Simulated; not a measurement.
# F6CoGa, PBE with spin-orbit coupling: a self-consistent calculation at fixed positions

Program: an electronic-structure code (development build), plane waves with its own PAW datasets. The cell is a known structure type with other elements put in, then strained and with its atoms displaced. It was generated, and needn't be a real material.

## Input

Lengths are in Å, energies in eV and positions fractional. Keys for the starting density, mixing and convergence are left out.

```yaml
crystal:
  lattice:
    - [5.241932, -0.088913, 0.094052]
    - [-2.697967, 4.472274, 0.066609]
    - [0.135158, -2.83493, 4.659974]
  atoms:
    - { symbol: F, position: [0.403036, 0.21202, 0.231904] }
    - { symbol: F, position: [0.00574, 0.423793, 0.243669] }
    - { symbol: F, position: [0.804436, 0.802254, 0.242976] }
    - { symbol: F, position: [0.608843, 0.771825, 0.751229] }
    - { symbol: F, position: [0.993041, 0.564758, 0.768685] }
    - { symbol: F, position: [0.20499, 0.17549, 0.760694] }
    - { symbol: Co, position: [0.483833, 0.006291, 0.495894], spin: 3, spin_axis: [0.02477, -0.51958, 0.85406] }
    - { symbol: Ga, position: [0.988735, 0.988597, 0.007819] }
kpoints:
  mp_grid: { grid: [4, 5, 4], shift: [0.0, 0.0, 0.5] }
magnetization:
  noncollinear: true
  spin_orbit: true
scf:
  occupations: { method: fermi_dirac, width: 0.1138 }
hamiltonian:
  pseudopotentials: { kind: paw_fr }
  xc: pbe
basis:
  ecutwfc: 420
```

## Result

- Free energy: -13756.2074 eV per cell, -1719.5259 eV per atom (its zero depends on the PAW datasets)
- Energy extrapolated to zero smearing: -13756.0829 eV per cell
- Valence electrons: 72
- k-points at the start of the run: 80
- Spin: spinor wavefunctions
- Total spin moment of the cell: about (-3.5, 0.6, 1.6) μB

Electrons near each atom are the smooth valence density's integral over a sphere (radii in Å: F 0.96, Co 1.39, Ga 1.40). The spheres may overlap, only waves up to 11 Å⁻¹ are summed, and the values aren't ionic charges. The spin moments are the program's own, under a smooth weight round each atom that overlaps its neighbours', so an atom can show some of a neighbour's spin and they needn't add up to the total.

| Atom | Electrons | Spin moment (x, y, z), μB |
|---|---|---|
| F 1 | 6.61 | -0.16, 0.03, 0.07 |
| F 2 | 6.60 | -0.17, 0.03, 0.08 |
| F 3 | 6.64 | -0.10, 0.02, 0.05 |
| F 4 | 6.62 | -0.12, 0.02, 0.06 |
| F 5 | 6.59 | -0.18, 0.03, 0.09 |
| F 6 | 6.61 | -0.18, 0.03, 0.09 |
| Co 7 | 15.28 | -2.51, 0.42, 1.19 |
| Ga 8 | 12.72 | -0.03, 0.00, 0.01 |

Long-wave Fourier components of the smooth valence density, as its integral over the cell times exp(-iG·r), in electrons:

| h k l | d, Å | Re | Im |
|---|---|---|---|
| 0 0 1 | 4.729 | -1.23 | -0.89 |
| 1 -1 0 | 4.350 | 3.40 | -3.36 |
| 1 0 0 | 4.305 | 2.79 | -0.36 |
| 0 1 -1 | 4.161 | 1.95 | 1.54 |
| 1 -1 1 | 3.857 | 19.1 | 1.58 |
| 0 1 0 | 3.842 | 19.3 | 0.24 |
| 1 0 -1 | 3.669 | 19.7 | 1.87 |
| 1 0 1 | 2.851 | 24.3 | 1.17 |
| 1 -1 -1 | 2.796 | 24.0 | 0.43 |
| 0 1 -2 | 2.700 | 24.0 | 1.04 |
| 2 -1 0 | 2.619 | 4.05 | 4.45 |
| 1 -2 1 | 2.609 | 6.77 | 3.39 |
| 1 1 -1 | 2.530 | 8.57 | 2.13 |
| 0 1 1 | 2.446 | -8.04 | -0.07 |

This state isn't known to be the ground state.
